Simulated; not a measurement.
# YSi2Pt2, HSE06 with spin-orbit coupling: a self-consistent calculation at fixed positions

Program: an electronic-structure code (development build), plane waves with its own PAW datasets. The cell is strained, with displaced atoms. It was generated, and needn't be a real material.

## Input

Lengths are in Å, energies in eV and positions fractional. Keys for the starting density, mixing and convergence are left out.

```yaml
crystal:
  lattice:
    - [0.094065, 4.112858, -0.066521]
    - [4.189027, 0.094065, 0.020193]
    - [2.117732, 2.181912, -4.818916]
  atoms:
    - { symbol: "Y", position: [0.009623, 0.997031, 0.99271] }
    - { symbol: Si, position: [0.378397, 0.364448, 0.246822] }
    - { symbol: Si, position: [0.640635, 0.628017, 0.746798] }
    - { symbol: Pt, position: [0.744533, 0.240864, 0.501828] }
    - { symbol: Pt, position: [0.255203, 0.749252, 0.502003] }
kpoints:
  mp_grid: { grid: [3, 3, 2], shift: [0, 0, 0] }
magnetization:
  noncollinear: true
  spin_orbit: true
scf:
  occupations: { method: fermi_dirac }
hamiltonian:
  pseudopotentials: { kind: paw_fr }
  xc: hse06
basis:
  ecutwfc: 420
```

## Result

The hybrid ran on the mesh above. Its free energy and density were then corrected to a 5×5×4 mesh, by adding the change that a PBE run showed between the two meshes.

- Free energy: -30202.0877 eV per cell, -6040.4175 eV per atom (its zero depends on the PAW datasets)
- Valence electrons: 55
- k-points at the start of the run: 10
- Spin: spinor wavefunctions, with every site's spin moment under 0.01 μB

Electrons near each atom are the smooth valence density's integral over a sphere (radii in Å: Y 1.40, Si 1.40, Pt 1.40). The spheres may overlap, only waves up to 11 Å⁻¹ are summed, and the values aren't ionic charges.

| Atom | Electrons |
|---|---|
| Y 1 | 8.84 |
| Si 2 | 3.96 |
| Si 3 | 4.05 |
| Pt 4 | 17.42 |
| Pt 5 | 17.42 |

Long-wave Fourier components of the smooth valence density, as its integral over the cell times exp(-iG·r), in electrons:

| h k l | d, Å | Re | Im |
|---|---|---|---|
| 0 0 1 | 4.794 | -21.4 | 0.72 |
| 0 1 0 | 3.851 | 4.87 | 0.09 |
| 1 0 1 | 3.822 | 4.84 | 0.00 |
| 0 1 1 | 3.821 | 3.21 | 0.30 |
| 1 0 0 | 3.732 | 3.24 | -0.25 |
| 1 1 1 | 3.001 | -14.4 | -0.46 |
| 1 -1 0 | 2.867 | -14.2 | 0.07 |
| 1 0 2 | 2.564 | 4.40 | 0.13 |
| 1 1 2 | 2.562 | 22.7 | 0.36 |
| 0 1 -1 | 2.554 | 4.60 | -0.13 |
| 0 1 2 | 2.527 | 5.35 | 0.51 |
| 1 1 0 | 2.525 | 22.0 | 0.41 |
| 1 -1 1 | 2.494 | 21.8 | -0.88 |
| 1 0 -1 | 2.483 | 5.30 | -0.48 |

This state isn't known to be the ground state.
